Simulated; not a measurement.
# BeK4As2, r2SCAN: a self-consistent calculation at fixed positions

Program: an electronic-structure code (development build), plane waves with its own PAW datasets. The cell matches entry 8104384 of the Crystallography Open Database, at 0.981 times its volume per atom.

## Input

Lengths are in Å, energies in eV and positions fractional. Keys for the starting density, mixing and convergence are left out.

```yaml
crystal:
  lattice:
    - [2.822662, 4.888993, 0.0]
    - [-2.822662, 4.888993, 0.0]
    - [0.0, -3.259325, 8.546443]
  atoms:
    - { symbol: Be, position: [0.0, 0.0, 0.0] }
    - { symbol: K, position: [0.37615, 0.37615, 0.12845] }
    - { symbol: K, position: [0.62385, 0.62385, 0.87155] }
    - { symbol: As, position: [0.07985, 0.07985, 0.23955] }
    - { symbol: As, position: [0.92015, 0.92015, 0.76045] }
    - { symbol: K, position: [0.20833, 0.20833, 0.62499] }
    - { symbol: K, position: [0.79167, 0.79167, 0.37501] }
kpoints:
  mp_grid: { grid: [4, 4, 2], shift: [0.5, 0.5, 0.5] }
magnetization:
  spin_polarized: false
scf:
  occupations: { method: fermi_dirac }
  lower_state_search: "off"
hamiltonian:
  pseudopotentials: { kind: paw }
  xc: r2scan
basis:
  ecutwfc: 500
```

## Result

- Free energy: -15996.3351 eV per cell, -2285.1907 eV per atom (its zero depends on the PAW datasets)
- Energy extrapolated to zero smearing: -15996.3350 eV per cell
- Valence electrons: 68
- k-points at the start of the run: 10
- Spin: not polarised

Electrons near each atom are the smooth valence density's integral over a sphere (radii in Å: Be 1.31, K 1.40, As 1.40). The spheres may overlap, only waves up to 11 Å⁻¹ are summed, and the values aren't ionic charges.

| Atom | Electrons |
|---|---|
| Be 1 | 2.13 |
| K 2 | 7.84 |
| K 3 | 7.84 |
| As 4 | 14.15 |
| As 5 | 14.15 |
| K 6 | 7.84 |
| K 7 | 7.84 |

Long-wave Fourier components of the smooth valence density, as its integral over the cell times exp(-iG·r), in electrons:

| h k l | d, Å | Re | Im |
|---|---|---|---|
| 0 0 1 | 8.546 | 3.37 | 0.00 |
| 0 1 0 | 4.803 | 17.7 | 0.00 |
| 1 1 -1 | 4.803 | 17.7 | 0.00 |
| 1 0 0 | 4.803 | 17.7 | 0.00 |
| 1 1 0 | 4.568 | 3.40 | 0.00 |
| 0 1 -1 | 4.568 | 3.40 | 0.00 |
| 1 0 -1 | 4.568 | 3.40 | 0.00 |
| 0 0 2 | 4.273 | -24.2 | 0.00 |
| 1 1 -2 | 3.887 | -15.2 | 0.00 |
| 0 1 1 | 3.887 | -15.2 | 0.00 |
| 1 0 1 | 3.887 | -15.2 | 0.00 |
| 1 1 1 | 3.538 | 2.24 | 0.00 |
| 0 1 -2 | 3.538 | 2.24 | 0.00 |
| 1 0 -2 | 3.538 | 2.24 | 0.00 |

This state isn't known to be the ground state.
